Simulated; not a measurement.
# Si2Ho, PBE: a self-consistent calculation at fixed positions

Program: an electronic-structure code (development build), plane waves with its own PAW datasets. The cell is strained, with displaced atoms. It was generated, and needn't be a real material.

## Input

Lengths are in Å, energies in eV and positions fractional. Keys for the starting density, mixing and convergence are left out.

```yaml
crystal:
  lattice:
    - [1.940311, 3.317926, -0.030778]
    - [-1.892449, 3.290293, -0.012189]
    - [-0.020006, -0.026699, 4.099919]
  atoms:
    - { symbol: Si, position: [0.314824, 0.349073, 0.476521] }
    - { symbol: Si, position: [0.610138, 0.70275, 0.506748] }
    - { symbol: Ho, position: [0.995748, 0.980112, 0.968189] }
kpoints:
  mp_grid: { grid: [5, 6, 5], shift: [0.0, 0.5, 0.5] }
magnetization:
  spin_polarized: false
scf:
  occupations: { method: fermi_dirac }
  lower_state_search: "off"
hamiltonian:
  pseudopotentials: { kind: paw }
  xc: pbe
basis:
  ecutwfc: 420
```

## Result

- Free energy: -12589.8933 eV per cell, -4196.6311 eV per atom (its zero depends on the PAW datasets)
- Energy extrapolated to zero smearing: -12589.5962 eV per cell
- Valence electrons: 29
- k-points at the start of the run: 75
- Spin: not polarised

Electrons near each atom are the smooth valence density's integral over a sphere (radii in Å: Si 1.40, Ho 1.40). The spheres may overlap, only waves up to 11 Å⁻¹ are summed, and the values aren't ionic charges.

| Atom | Electrons |
|---|---|
| Si 1 | 3.97 |
| Si 2 | 3.98 |
| Ho 3 | 19.12 |

Long-wave Fourier components of the smooth valence density, as its integral over the cell times exp(-iG·r), in electrons:

| h k l | d, Å | Re | Im |
|---|---|---|---|
| 0 0 1 | 4.099 | 11.8 | 3.03 |
| 1 0 0 | 3.336 | 12.8 | -0.05 |
| 1 1 0 | 3.304 | 13.0 | 2.10 |
| 0 1 0 | 3.295 | 13.1 | 2.03 |
| 1 0 -1 | 2.607 | 13.0 | -1.93 |
| 1 1 -1 | 2.589 | 12.6 | -0.58 |
| 0 1 1 | 2.570 | 11.8 | 3.80 |
| 1 0 1 | 2.569 | 12.4 | 2.91 |
| 0 1 -1 | 2.566 | 12.6 | -1.05 |
| 1 1 1 | 2.556 | 11.9 | 4.21 |
| 0 0 2 | 2.050 | 9.04 | 3.75 |
| 2 1 0 | 1.921 | 8.71 | 1.56 |
| 1 -1 0 | 1.916 | 8.76 | -0.91 |
| 1 2 0 | 1.898 | 8.28 | 2.42 |

This state isn't known to be the ground state.
